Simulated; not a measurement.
# Ga8Sr2, r2SCAN: a self-consistent calculation at fixed positions

Program: an electronic-structure code (development build), plane waves with its own PAW datasets. The cell is a known structure type with other elements put in, at an estimated volume. It was generated, and needn't be a real material.

## Input

Lengths are in Å, energies in eV and positions fractional. Keys for the starting density, mixing and convergence are left out.

```yaml
crystal:
  lattice:
    - [4.205718, 0.0, 0.0]
    - [2.102859, -7.91071, 0.0]
    - [0.0, 0.0, -6.430025]
  atoms:
    - { symbol: Ga, position: [0.19586, 0.60828, 0.95534] }
    - { symbol: Ga, position: [0.80414, 0.39172, 0.45534] }
    - { symbol: Ga, position: [0.80414, 0.39172, 0.04466] }
    - { symbol: Ga, position: [0.19586, 0.60828, 0.54466] }
    - { symbol: Ga, position: [0.5902, 0.8196, 0.75] }
    - { symbol: Ga, position: [0.4098, 0.1804, 0.25] }
    - { symbol: Ga, position: [0.0, 0.0, 0.0] }
    - { symbol: Ga, position: [0.0, 0.0, 0.5] }
    - { symbol: Sr, position: [0.38816, 0.22368, 0.75] }
    - { symbol: Sr, position: [0.61184, 0.77632, 0.25] }
kpoints:
  mp_grid: { grid: [5, 3, 3], shift: [0.0, 0.5, 0.0] }
magnetization:
  spin_polarized: false
scf:
  occupations: { method: fermi_dirac, width: 0.107 }
  lower_state_search: "off"
hamiltonian:
  pseudopotentials: { kind: paw }
  xc: r2scan
basis:
  ecutwfc: 500
```

## Result

- Free energy: -37434.1000 eV per cell, -3743.4100 eV per atom (its zero depends on the PAW datasets)
- Energy extrapolated to zero smearing: -37434.0207 eV per cell
- Valence electrons: 124
- k-points at the start of the run: 16
- Spin: not polarised

Electrons near each atom are the smooth valence density's integral over a sphere (radii in Å: Ga 1.40, Sr 1.40). The spheres may overlap, only waves up to 11 Å⁻¹ are summed, and the values aren't ionic charges.

| Atom | Electrons |
|---|---|
| Ga 1 | 11.94 |
| Ga 2 | 11.94 |
| Ga 3 | 11.94 |
| Ga 4 | 11.94 |
| Ga 5 | 11.85 |
| Ga 6 | 11.85 |
| Ga 7 | 11.88 |
| Ga 8 | 11.88 |
| Sr 9 | 8.21 |
| Sr 10 | 8.21 |

Long-wave Fourier components of the smooth valence density, as the integral over the cell of the density times exp(-iG·r), in electrons:

| h k l | d, Å | Re | Im |
|---|---|---|---|
| 0 1 0 | 7.911 | -0.38 | 0.00 |
| 0 1 1 | 4.990 | -13.8 | 0.00 |
| 0 1 -1 | 4.990 | 13.8 | 0.00 |
| 1 0 0 | 4.065 | 7.75 | 0.00 |
| 1 1 0 | 4.065 | 7.76 | 0.00 |
| 0 2 0 | 3.955 | 4.60 | 0.00 |
| 1 0 1 | 3.436 | 6.58 | 0.00 |
| 1 0 -1 | 3.436 | -6.58 | 0.00 |
| 1 1 1 | 3.436 | -6.58 | 0.00 |
| 1 1 -1 | 3.436 | 6.58 | 0.00 |
| 0 2 1 | 3.369 | -0.90 | 0.00 |
| 0 2 -1 | 3.369 | 0.90 | 0.00 |
| 1 2 0 | 3.288 | -5.82 | 0.00 |
| 1 -1 0 | 3.288 | -5.81 | 0.00 |

This state isn't known to be the ground state.
